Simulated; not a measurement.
# Bi2Sc2Te, PBE: a self-consistent calculation at fixed positions

Program: an electronic-structure code (development build), plane waves with its own PAW datasets. The cell is disordered. It was generated, and needn't be a real material.

## Input

Lengths are in Å, energies in eV and positions fractional. Keys for the starting density, mixing and convergence are left out.

```yaml
crystal:
  lattice:
    - [5.461485, -0.680955, -0.306228]
    - [-0.70252, 5.429898, 0.107379]
    - [0.672914, -0.563891, 4.887598]
  atoms:
    - { symbol: Bi, position: [0.929135, 0.602242, 0.542981] }
    - { symbol: Bi, position: [0.102002, 0.866164, 0.062697] }
    - { symbol: Sc, position: [0.79053, 0.252439, 0.997864] }
    - { symbol: Sc, position: [0.50669, 0.920249, 0.486527] }
    - { symbol: Te, position: [0.311142, 0.397799, 0.209959] }
kpoints:
  mp_grid: { grid: [4, 4, 4], shift: [0.5, 0.0, 0.5] }
magnetization:
  spin_polarized: false
scf:
  occupations: { method: fermi_dirac }
  lower_state_search: "off"
hamiltonian:
  pseudopotentials: { kind: paw }
  xc: pbe
basis:
  ecutwfc: 420
```

## Result

- Free energy: -36044.0886 eV per cell, -7208.8177 eV per atom (its zero depends on the PAW datasets)
- Energy extrapolated to zero smearing: -36043.9958 eV per cell
- Valence electrons: 68
- k-points at the start of the run: 32
- Spin: not polarised

Electrons near each atom are the smooth valence density's integral over a sphere (radii in Å: Bi 1.40, Sc 1.40, Te 1.40). The spheres may overlap, only waves up to 11 Å⁻¹ are summed, and the values aren't ionic charges.

| Atom | Electrons |
|---|---|
| Bi 1 | 13.00 |
| Bi 2 | 12.98 |
| Sc 3 | 9.48 |
| Sc 4 | 9.39 |
| Te 5 | 14.21 |

Long-wave Fourier components of the smooth valence density, as its integral over the cell times exp(-iG·r), in electrons:

| h k l | d, Å | Re | Im |
|---|---|---|---|
| 1 0 0 | 5.324 | 8.75 | -5.23 |
| 0 1 0 | 5.280 | -4.55 | 3.50 |
| 0 0 1 | 4.924 | 2.79 | -14.4 |
| 1 -1 0 | 4.308 | -8.37 | -7.78 |
| 0 1 -1 | 3.775 | 9.58 | -15.1 |
| 1 0 1 | 3.745 | -6.51 | -1.02 |
| 1 0 -1 | 3.497 | 19.3 | -8.64 |
| 1 -1 1 | 3.472 | 10.5 | -10.9 |
| 0 1 1 | 3.449 | -0.34 | -7.57 |
| 1 1 0 | 3.363 | -2.10 | 8.59 |
| 1 -1 -1 | 3.053 | 1.64 | 7.67 |
| 1 1 -1 | 2.796 | 15.6 | 5.10 |
| 1 1 1 | 2.758 | 31.5 | 1.09 |
| 2 0 0 | 2.662 | 0.88 | 6.96 |

This state isn't known to be the ground state.
